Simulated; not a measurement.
# Sn4Sm2Cu2, a composed functional: a self-consistent calculation at fixed positions

Program: an electronic-structure code (development build), plane waves with its own PAW datasets. The cell is a known structure type with other elements put in, at an estimated volume. It was generated, and needn't be a real material.

## Input

Lengths are in Å, energies in eV and positions fractional. Keys for the starting density, mixing and convergence are left out.

```yaml
crystal:
  lattice:
    - [4.553006, 0.0, 0.0]
    - [2.276503, -9.738651, 0.0]
    - [0.0, 0.0, -4.503192]
  atoms:
    - { symbol: Sn, position: [0.042, 0.916, 0.75] }
    - { symbol: Sn, position: [0.958, 0.084, 0.25] }
    - { symbol: Sm, position: [0.391, 0.218, 0.75] }
    - { symbol: Sm, position: [0.609, 0.782, 0.25] }
    - { symbol: Sn, position: [0.751, 0.498, 0.75] }
    - { symbol: Sn, position: [0.249, 0.502, 0.25] }
    - { symbol: Cu, position: [0.174, 0.652, 0.75] }
    - { symbol: Cu, position: [0.826, 0.348, 0.25] }
kpoints:
  mp_grid: { grid: [4, 2, 4], shift: [0.5, 0.5, 0.0] }
magnetization:
  spin_polarized: false
scf:
  occupations: { method: fermi_dirac, width: 0.1205 }
  lower_state_search: "off"
hamiltonian:
  pseudopotentials: { kind: paw }
  xc: { exchange: rpbe, correlation: pbe }
basis:
  ecutwfc: 420
```

## Result

- Free energy: -53896.5661 eV per cell, -6737.0708 eV per atom (its zero depends on the PAW datasets)
- Energy extrapolated to zero smearing: -53895.4618 eV per cell
- Valence electrons: 126
- k-points at the start of the run: 12
- Spin: not polarised

Electrons near each atom are the smooth valence density's integral over a sphere (radii in Å: Sn 1.40, Sm 1.40, Cu 1.40). The spheres may overlap, only waves up to 11 Å⁻¹ are summed, and the values aren't ionic charges.

| Atom | Electrons |
|---|---|
| Sn 1 | 12.36 |
| Sn 2 | 12.36 |
| Sm 3 | 13.61 |
| Sm 4 | 13.61 |
| Sn 5 | 12.33 |
| Sn 6 | 12.33 |
| Cu 7 | 18.60 |
| Cu 8 | 18.60 |

Long-wave Fourier components of the smooth valence density, as its integral over the cell times exp(-iG·r), in electrons:

| h k l | d, Å | Re | Im |
|---|---|---|---|
| 0 1 0 | 9.739 | -18.9 | 0.00 |
| 0 2 0 | 4.869 | -0.69 | 0.00 |
| 1 0 0 | 4.434 | 18.0 | 0.00 |
| 1 1 0 | 4.434 | 18.0 | 0.00 |
| 0 1 1 | 4.087 | -15.1 | 0.00 |
| 0 1 -1 | 4.087 | 15.1 | 0.00 |
| 1 2 0 | 3.728 | -8.70 | 0.00 |
| 1 -1 0 | 3.728 | -8.70 | 0.00 |
| 0 2 1 | 3.306 | 20.1 | 0.00 |
| 0 2 -1 | 3.306 | -20.1 | 0.00 |
| 0 3 0 | 3.246 | 1.00 | 0.00 |
| 1 0 1 | 3.159 | 25.3 | 0.00 |
| 1 0 -1 | 3.159 | -25.3 | 0.00 |
| 1 1 1 | 3.159 | -25.3 | 0.00 |

This state isn't known to be the ground state.
